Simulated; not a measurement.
# SrNiF6Pb3Se3, LDA: a self-consistent calculation at fixed positions

Program: an electronic-structure code (development build), plane waves with its own PAW datasets. The cell is a stack of two films. It was generated, and needn't be a real material.

## Input

Lengths are in Å, energies in eV and positions fractional. Keys for the starting density, mixing and convergence are left out.

```yaml
crystal:
  lattice:
    - [4.67755, -0.140188, 0.169719]
    - [-0.243552, -4.465608, -0.027644]
    - [0.533339, 0.043503, 14.471233]
  atoms:
    - { symbol: Sr, position: [0.906542, 0.753989, 0.109217] }
    - { symbol: Ni, position: [0.301756, 0.179224, 0.27963] }
    - { symbol: F, position: [0.369218, 0.570406, 0.030846] }
    - { symbol: F, position: [0.601467, 0.417272, 0.252611] }
    - { symbol: F, position: [0.709528, 0.181981, 0.039817] }
    - { symbol: F, position: [0.455941, 0.933095, 0.187663] }
    - { symbol: F, position: [0.083107, 0.306165, 0.182477] }
    - { symbol: F, position: [0.041645, 0.875522, 0.308074] }
    - { symbol: Pb, position: [0.85029, 0.4838, 0.468679] }
    - { symbol: Pb, position: [0.361372, 0.945391, 0.665217] }
    - { symbol: Pb, position: [0.839759, 0.460296, 0.867523] }
    - { symbol: Se, position: [0.331666, 0.973039, 0.462279] }
    - { symbol: Se, position: [0.830841, 0.483572, 0.671397] }
    - { symbol: Se, position: [0.356563, 0.992032, 0.871965] }
kpoints:
  mp_grid: { grid: [4, 4, 2], shift: [0.0, 0.5, 0.0] }
magnetization:
  spin_polarized: false
scf:
  occupations: { method: fermi_dirac }
  lower_state_search: "off"
hamiltonian:
  pseudopotentials: { kind: paw }
  xc: lda
basis:
  ecutwfc: 420
```

## Result

- Free energy: -64938.5435 eV per cell, -4638.4674 eV per atom (its zero depends on the PAW datasets)
- Energy extrapolated to zero smearing: -64938.3936 eV per cell
- Valence electrons: 160
- k-points at the start of the run: 16
- Spin: not polarised

Electrons near each atom are the smooth valence density's integral over a sphere (radii in Å: Sr 1.40, Ni 1.38, F 0.96, Pb 1.40, Se 1.40). The spheres may overlap, only waves up to 11 Å⁻¹ are summed, and the values aren't ionic charges.

| Atom | Electrons |
|---|---|
| Sr 1 | 7.97 |
| Ni 2 | 18.39 |
| F 3 | 6.55 |
| F 4 | 6.64 |
| F 5 | 6.58 |
| F 6 | 6.63 |
| F 7 | 6.63 |
| F 8 | 6.64 |
| Pb 9 | 11.78 |
| Pb 10 | 11.85 |
| Pb 11 | 11.78 |
| Se 12 | 14.80 |
| Se 13 | 14.93 |
| Se 14 | 14.72 |

Long-wave Fourier components of the smooth valence density, as its integral over the cell times exp(-iG·r), in electrons:

| h k l | d, Å | Re | Im |
|---|---|---|---|
| 0 0 1 | 14.442 | -2.12 | -12.4 |
| 0 0 2 | 7.221 | -14.2 | 2.16 |
| 0 0 3 | 4.814 | -4.35 | 12.6 |
| 1 0 0 | 4.669 | -8.42 | -13.6 |
| 1 0 1 | 4.540 | -21.3 | 6.76 |
| 0 1 0 | 4.471 | 9.08 | -11.0 |
| 1 0 -1 | 4.351 | 12.8 | 4.42 |
| 0 1 -1 | 4.282 | 9.08 | 8.50 |
| 0 1 1 | 4.260 | -15.5 | -12.1 |
| 1 0 2 | 4.058 | 14.5 | 6.00 |
| 0 1 -2 | 3.817 | -9.94 | 1.28 |
| 1 0 -2 | 3.797 | -13.8 | 13.3 |
| 0 1 2 | 3.785 | 2.51 | 25.0 |
| 0 0 4 | 3.611 | 2.00 | 16.1 |

This state isn't known to be the ground state.
